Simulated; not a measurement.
# B3LiCa4N6, r2SCAN: a self-consistent calculation at fixed positions

Program: an electronic-structure code (development build), plane waves with its own PAW datasets. The cell matches entry 8103446 of the Crystallography Open Database, at 0.983 times its volume per atom.

## Input

Lengths are in Å, energies in eV and positions fractional. Keys for the starting density, mixing and convergence are left out.

```yaml
crystal:
  lattice:
    - [-3.53714, 3.53714, 3.53714]
    - [3.53714, -3.53714, 3.53714]
    - [3.53714, 3.53714, -3.53714]
  atoms:
    - { symbol: B, position: [0.0, 0.5, 0.5] }
    - { symbol: B, position: [0.5, 0.0, 0.5] }
    - { symbol: B, position: [0.5, 0.5, 0.0] }
    - { symbol: Li, position: [0.0, 0.0, 0.0] }
    - { symbol: Ca, position: [0.5, 0.5, 0.5] }
    - { symbol: Ca, position: [0.5, 0.0, 0.0] }
    - { symbol: Ca, position: [0.0, 0.0, 0.5] }
    - { symbol: Ca, position: [0.0, 0.5, 0.0] }
    - { symbol: "N", position: [0.0, 0.313, 0.313] }
    - { symbol: "N", position: [0.313, 0.0, 0.313] }
    - { symbol: "N", position: [0.0, 0.687, 0.687] }
    - { symbol: "N", position: [0.687, 0.0, 0.687] }
    - { symbol: "N", position: [0.313, 0.313, 0.0] }
    - { symbol: "N", position: [0.687, 0.687, 0.0] }
kpoints:
  mp_grid: { grid: [4, 4, 4], shift: [0.0, 0.0, 0.0] }
magnetization:
  spin_polarized: false
scf:
  occupations: { method: fermi_dirac }
  lower_state_search: "off"
hamiltonian:
  pseudopotentials: { kind: paw }
  xc: r2scan
basis:
  ecutwfc: 500
```

## Result

- Free energy: -10289.1660 eV per cell, -734.9404 eV per atom (its zero depends on the PAW datasets)
- Energy extrapolated to zero smearing: -10289.1660 eV per cell
- Valence electrons: 82
- k-points at the start of the run: 8
- Spin: not polarised

Electrons near each atom are the smooth valence density's integral over a sphere (radii in Å: B 1.15, Li 1.40, Ca 1.40, N 1.02). The spheres may overlap, only waves up to 11 Å⁻¹ are summed, and the values aren't ionic charges.

| Atom | Electrons |
|---|---|
| B 1 | 4.59 |
| B 2 | 4.59 |
| B 3 | 4.59 |
| Li 4 | 3.17 |
| Ca 5 | 8.50 |
| Ca 6 | 8.50 |
| Ca 7 | 8.50 |
| Ca 8 | 8.50 |
| N 9 | 5.17 |
| N 10 | 5.17 |
| N 11 | 5.17 |
| N 12 | 5.17 |
| N 13 | 5.17 |
| N 14 | 5.17 |

Long-wave Fourier components of the smooth valence density, as its integral over the cell times exp(-iG·r), in electrons:

| h k l | d, Å | Re | Im |
|---|---|---|---|
| 0 0 1 | 5.002 | 2.43 | 0.00 |
| 0 1 0 | 5.002 | 2.43 | 0.00 |
| 0 1 -1 | 5.002 | 2.43 | 0.00 |
| 1 0 0 | 5.002 | 2.43 | 0.00 |
| 1 0 -1 | 5.002 | 2.43 | 0.00 |
| 1 -1 0 | 5.002 | 2.43 | 0.00 |
| 1 1 -1 | 3.537 | -8.33 | 0.00 |
| 1 -1 1 | 3.537 | -8.33 | 0.00 |
| 1 -1 -1 | 3.537 | -8.33 | 0.00 |
| 0 1 1 | 2.888 | -9.63 | 0.00 |
| 0 1 -2 | 2.888 | -9.63 | 0.00 |
| 0 2 -1 | 2.888 | -9.63 | 0.00 |
| 1 0 1 | 2.888 | -9.63 | 0.00 |
| 1 0 -2 | 2.888 | -9.63 | 0.00 |

This state isn't known to be the ground state.
